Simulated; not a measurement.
# O6Ti2Hg2, PBE: a self-consistent calculation at fixed positions

Program: an electronic-structure code (development build), plane waves with its own PAW datasets. The cell is a slab in vacuum. It was generated, and needn't be a real material.

## Input

Lengths are in Å, energies in eV and positions fractional. Keys for the starting density, mixing and convergence are left out.

```yaml
crystal:
  lattice:
    - [5.452891, 0.0, 0.0]
    - [2.70632, -4.706559, 0.0]
    - [0.0, 0.0, 12.643701]
  atoms:
    - { symbol: O, position: [0.623773, 0.441553, 0.229957] }
    - { symbol: O, position: [0.441305, 0.044011, 0.230698] }
    - { symbol: O, position: [0.992854, 0.629585, 0.234342] }
    - { symbol: O, position: [0.295172, 0.695111, 0.040947] }
    - { symbol: O, position: [0.116732, 0.285674, 0.047385] }
    - { symbol: O, position: [0.717546, 0.120649, 0.047266] }
    - { symbol: Ti, position: [0.676817, 0.706203, 0.315461] }
    - { symbol: Ti, position: [0.376984, 0.361208, 0.132805] }
    - { symbol: Hg, position: [0.002519, 0.043807, 0.226273] }
    - { symbol: Hg, position: [0.711271, 0.698759, 0.043316] }
kpoints:
  mp_grid: { grid: [4, 4, 1], shift: [0.0, 0.5, 0.0] }
magnetization:
  spin_polarized: false
scf:
  occupations: { method: fermi_dirac }
  lower_state_search: "off"
hamiltonian:
  pseudopotentials: { kind: paw }
  xc: pbe
basis:
  ecutwfc: 420
```

## Result

- Free energy: -36027.0672 eV per cell, -3602.7067 eV per atom (its zero depends on the PAW datasets)
- Energy extrapolated to zero smearing: -36026.9776 eV per cell
- Valence electrons: 100
- k-points at the start of the run: 8
- Spin: not polarised

Electrons near each atom are the smooth valence density's integral over a sphere (radii in Å: O 0.95, Ti 1.40, Hg 1.40). The spheres may overlap, only waves up to 11 Å⁻¹ are summed, and the values aren't ionic charges.

| Atom | Electrons |
|---|---|
| O 1 | 5.67 |
| O 2 | 5.61 |
| O 3 | 5.60 |
| O 4 | 5.44 |
| O 5 | 5.47 |
| O 6 | 5.46 |
| Ti 7 | 11.35 |
| Ti 8 | 11.49 |
| Hg 9 | 18.49 |
| Hg 10 | 18.42 |

Long-wave Fourier components of the smooth valence density, as its integral over the cell times exp(-iG·r), in electrons:

| h k l | d, Å | Re | Im |
|---|---|---|---|
| 0 0 1 | 12.644 | 44.1 | -66.0 |
| 0 0 2 | 6.322 | -12.1 | -30.1 |
| 1 0 0 | 4.727 | -0.53 | 15.7 |
| 1 1 0 | 4.710 | -6.13 | -7.22 |
| 0 1 0 | 4.707 | -0.64 | 9.19 |
| 1 0 1 | 4.428 | 4.50 | 1.00 |
| 1 0 -1 | 4.428 | -11.2 | 7.27 |
| 1 1 1 | 4.413 | -9.08 | 0.03 |
| 1 1 -1 | 4.413 | -1.08 | 2.67 |
| 0 1 1 | 4.411 | -3.15 | -1.91 |
| 0 1 -1 | 4.411 | -6.81 | 5.96 |
| 0 0 3 | 4.215 | 10.3 | 3.62 |
| 1 0 2 | 3.786 | -14.5 | 3.94 |
| 1 0 -2 | 3.786 | -4.77 | 1.79 |

This state isn't known to be the ground state.
